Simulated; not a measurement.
# Ho4In2Ge4, PBE: a self-consistent calculation at fixed positions

Program: an electronic-structure code (development build), plane waves with its own PAW datasets. The cell is strained, with displaced atoms. It was generated, and needn't be a real material.

## Input

Lengths are in Å, energies in eV and positions fractional. Keys for the starting density, mixing and convergence are left out.

```yaml
crystal:
  lattice:
    - [7.374014, 0.008311, -0.032175]
    - [0.008311, 7.339596, 0.008356]
    - [-0.018447, 0.004791, 4.230269]
  atoms:
    - { symbol: Ho, position: [0.168212, 0.687001, 0.508198] }
    - { symbol: Ho, position: [0.314385, 0.188127, 0.465559] }
    - { symbol: Ho, position: [0.813215, 0.337987, 0.533025] }
    - { symbol: Ho, position: [0.678891, 0.819624, 0.500725] }
    - { symbol: In, position: [0.012934, 0.004939, 0.011735] }
    - { symbol: In, position: [0.49647, 0.500675, 0.029257] }
    - { symbol: Ge, position: [0.374192, 0.876469, 0.987401] }
    - { symbol: Ge, position: [0.10022, 0.371751, 0.005301] }
    - { symbol: Ge, position: [0.616664, 0.123662, 0.968545] }
    - { symbol: Ge, position: [0.875033, 0.633743, 0.002544] }
kpoints:
  mp_grid: { grid: [3, 3, 4], shift: [0.5, 0.0, 0.0] }
magnetization:
  spin_polarized: false
scf:
  occupations: { method: fermi_dirac }
  lower_state_search: "off"
hamiltonian:
  pseudopotentials: { kind: paw }
  xc: pbe
basis:
  ecutwfc: 420
```

## Result

- Free energy: -73650.0604 eV per cell, -7365.0060 eV per atom (its zero depends on the PAW datasets)
- Energy extrapolated to zero smearing: -73648.7060 eV per cell
- Valence electrons: 166
- k-points at the start of the run: 19
- Spin: not polarised

Electrons near each atom are the smooth valence density's integral over a sphere (radii in Å: Ho 1.40, In 1.40, Ge 1.40). The spheres may overlap, only waves up to 11 Å⁻¹ are summed, and the values aren't ionic charges.

| Atom | Electrons |
|---|---|
| Ho 1 | 18.98 |
| Ho 2 | 18.99 |
| Ho 3 | 18.98 |
| Ho 4 | 18.97 |
| In 5 | 11.47 |
| In 6 | 11.45 |
| Ge 7 | 13.08 |
| Ge 8 | 13.11 |
| Ge 9 | 13.04 |
| Ge 10 | 13.11 |

Long-wave Fourier components of the smooth valence density, as its integral over the cell times exp(-iG·r), in electrons:

| h k l | d, Å | Re | Im |
|---|---|---|---|
| 1 0 0 | 7.374 | 1.88 | 0.44 |
| 0 1 0 | 7.340 | -1.21 | 0.98 |
| 1 1 0 | 5.208 | -18.1 | -2.80 |
| 1 -1 0 | 5.196 | -15.6 | -4.81 |
| 0 0 1 | 4.230 | -0.55 | 0.89 |
| 2 0 0 | 3.687 | -17.0 | -3.51 |
| 1 0 -1 | 3.683 | 6.56 | -2.03 |
| 0 2 0 | 3.670 | -22.0 | 3.26 |
| 0 1 1 | 3.669 | 1.86 | -0.99 |
| 0 1 -1 | 3.661 | 2.69 | -1.52 |
| 1 0 1 | 3.655 | -6.14 | 0.50 |
| 2 1 0 | 3.298 | 9.86 | -3.75 |
| 1 -1 -1 | 3.293 | 5.84 | 12.6 |
| 2 -1 0 | 3.292 | -11.9 | -2.62 |

This state isn't known to be the ground state.
